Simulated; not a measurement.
# I2Cd4, r2SCAN: a self-consistent calculation at fixed positions

Program: an electronic-structure code (development build), plane waves with its own PAW datasets. The cell is a known structure type with other elements put in, at an estimated volume. It was generated, and needn't be a real material.

## Input

Lengths are in Å, energies in eV and positions fractional. Keys for the starting density, mixing and convergence are left out.

```yaml
crystal:
  lattice:
    - [0.0, 4.64777, 4.64777]
    - [4.64777, 0.0, 4.64777]
    - [4.64777, 4.64777, 0.0]
  atoms:
    - { symbol: I, position: [0.0, 0.0, 0.0] }
    - { symbol: I, position: [0.25, 0.25, 0.25] }
    - { symbol: Cd, position: [0.625, 0.625, 0.625] }
    - { symbol: Cd, position: [0.125, 0.625, 0.625] }
    - { symbol: Cd, position: [0.625, 0.625, 0.125] }
    - { symbol: Cd, position: [0.625, 0.125, 0.625] }
kpoints:
  mp_grid: { grid: [4, 4, 4], shift: [0.0, 0.0, 0.0] }
magnetization:
  spin_polarized: false
scf:
  occupations: { method: fermi_dirac }
  lower_state_search: "off"
hamiltonian:
  pseudopotentials: { kind: paw }
  xc: r2scan
basis:
  ecutwfc: 500
```

## Result

- Free energy: -48128.4297 eV per cell, -8021.4049 eV per atom (its zero depends on the PAW datasets)
- Energy extrapolated to zero smearing: -48128.3489 eV per cell
- Valence electrons: 114
- k-points at the start of the run: 8
- Spin: not polarised

Electrons near each atom are the smooth valence density's integral over a sphere (radii in Å: I 1.40, Cd 1.40). The spheres may overlap, only waves up to 11 Å⁻¹ are summed, and the values aren't ionic charges.

| Atom | Electrons |
|---|---|
| I 1 | 15.02 |
| I 2 | 15.02 |
| Cd 3 | 18.52 |
| Cd 4 | 18.52 |
| Cd 5 | 18.52 |
| Cd 6 | 18.52 |

Long-wave Fourier components of the smooth valence density, as its integral over the cell times exp(-iG·r), in electrons:

| h k l | d, Å | Re | Im |
|---|---|---|---|
| 0 0 1 | 5.367 | -10.3 | 10.3 |
| 0 1 0 | 5.367 | -10.3 | 10.3 |
| 1 0 0 | 5.367 | -10.3 | 10.3 |
| 1 1 1 | 5.367 | -10.3 | -10.3 |
| 0 1 -1 | 3.287 | 21.9 | 0.00 |
| 1 0 -1 | 3.287 | 21.9 | 0.00 |
| 1 1 2 | 3.287 | 21.9 | 0.00 |
| 1 2 1 | 3.287 | 21.9 | 0.00 |
| 1 -1 0 | 3.287 | 21.9 | 0.00 |
| 2 1 1 | 3.287 | 21.9 | 0.00 |
| 0 1 2 | 2.803 | 27.5 | 27.5 |
| 0 2 1 | 2.803 | 27.5 | 27.5 |
| 1 0 2 | 2.803 | 27.5 | 27.5 |
| 1 1 -1 | 2.803 | 27.5 | -27.5 |

This state isn't known to be the ground state.
